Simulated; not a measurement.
# PbO4H4, B3LYP: a self-consistent calculation at fixed positions

Program: an electronic-structure code (development build), plane waves with its own PAW datasets. The system is an isolated atom, molecule or cluster in a periodic box.

## Input

Lengths are in Å, energies in eV and positions fractional. Keys for the starting density, mixing and convergence are left out.

```yaml
crystal:
  lattice:
    - [11.679195, 0.0, 0.0]
    - [0.0, 12.193177, 0.0]
    - [0.0, 0.0, 11.615081]
  atoms:
    - { symbol: Pb, position: [0.533603172, 0.497253297, 0.488738394], spin: 1.0 }
    - { symbol: O, position: [0.405621878, 0.417449208, 0.391331005] }
    - { symbol: H, position: [0.336217224, 0.416380414, 0.429793743] }
    - { symbol: O, position: [0.599369709, 0.615503085, 0.386805115] }
    - { symbol: H, position: [0.546404016, 0.672751162, 0.364135453] }
    - { symbol: O, position: [0.663782776, 0.388915485, 0.518767187] }
    - { symbol: H, position: [0.636916425, 0.327248838, 0.56547931] }
    - { symbol: O, position: [0.469653917, 0.55030361, 0.623598945] }
    - { symbol: H, position: [0.391089069, 0.53441504, 0.635864547] }
kpoints:
  mp_grid: { grid: [1, 1, 1], shift: [0, 0, 0] }
magnetization:
  spin_polarized: true
scf:
  occupations: { method: fermi_dirac, width: 0.0347 }
hamiltonian:
  pseudopotentials: { kind: paw }
  xc: b3lyp
basis:
  ecutwfc: 420
total_charge: 1
```

## Result

- Free energy: -14250.4474 eV per cell, -1583.3830 eV per atom (its zero depends on the PAW datasets)
- Energy extrapolated to zero smearing: -14250.4474 eV per cell
- Valence electrons: 41
- k-points at the start of the run: 1
- Spin: collinear
- Total spin moment of the cell: about -1.0 μB

Electrons near each atom are the smooth valence density's integral over a sphere (radii in Å: Pb 1.40, O 0.95, H 0.66). The spheres may overlap, only waves up to 11 Å⁻¹ are summed, and the values aren't ionic charges. The spin moments are the program's own, from other spheres that don't overlap.

| Atom | Electrons | Spin moment, μB |
|---|---|---|
| Pb 1 | 12.50 | -0.01 |
| O 2 | 5.70 | -0.17 |
| H 3 | 1.15 | 0.00 |
| O 4 | 5.74 | -0.10 |
| H 5 | 1.03 | 0.00 |
| O 6 | 5.74 | -0.04 |
| H 7 | 1.01 | 0.00 |
| O 8 | 5.91 | -0.02 |
| H 9 | 1.08 | 0.00 |

Long-wave Fourier components of the smooth valence density, as its integral over the cell times exp(-iG·r), in electrons:

| h k l | d, Å | Re | Im |
|---|---|---|---|
| 0 1 0 | 12.193 | -35.0 | -1.42 |
| 1 0 0 | 11.679 | -33.5 | 6.64 |
| 0 0 1 | 11.615 | -34.5 | -3.68 |
| 1 1 0 | 8.434 | 28.9 | -5.10 |
| 1 -1 0 | 8.434 | 29.2 | -4.04 |
| 0 1 1 | 8.410 | 29.8 | 4.70 |
| 0 1 -1 | 8.410 | 29.2 | 0.02 |
| 1 0 1 | 8.236 | 28.5 | -4.07 |
| 1 0 -1 | 8.236 | 27.4 | -9.32 |
| 1 1 1 | 6.825 | -25.3 | 6.53 |
| 1 1 -1 | 6.825 | -24.8 | 2.34 |
| 1 -1 1 | 6.825 | -24.2 | 0.10 |
| 1 -1 -1 | 6.825 | -23.2 | 10.3 |
| 0 2 0 | 6.097 | 20.7 | 2.17 |

This state isn't known to be the ground state.
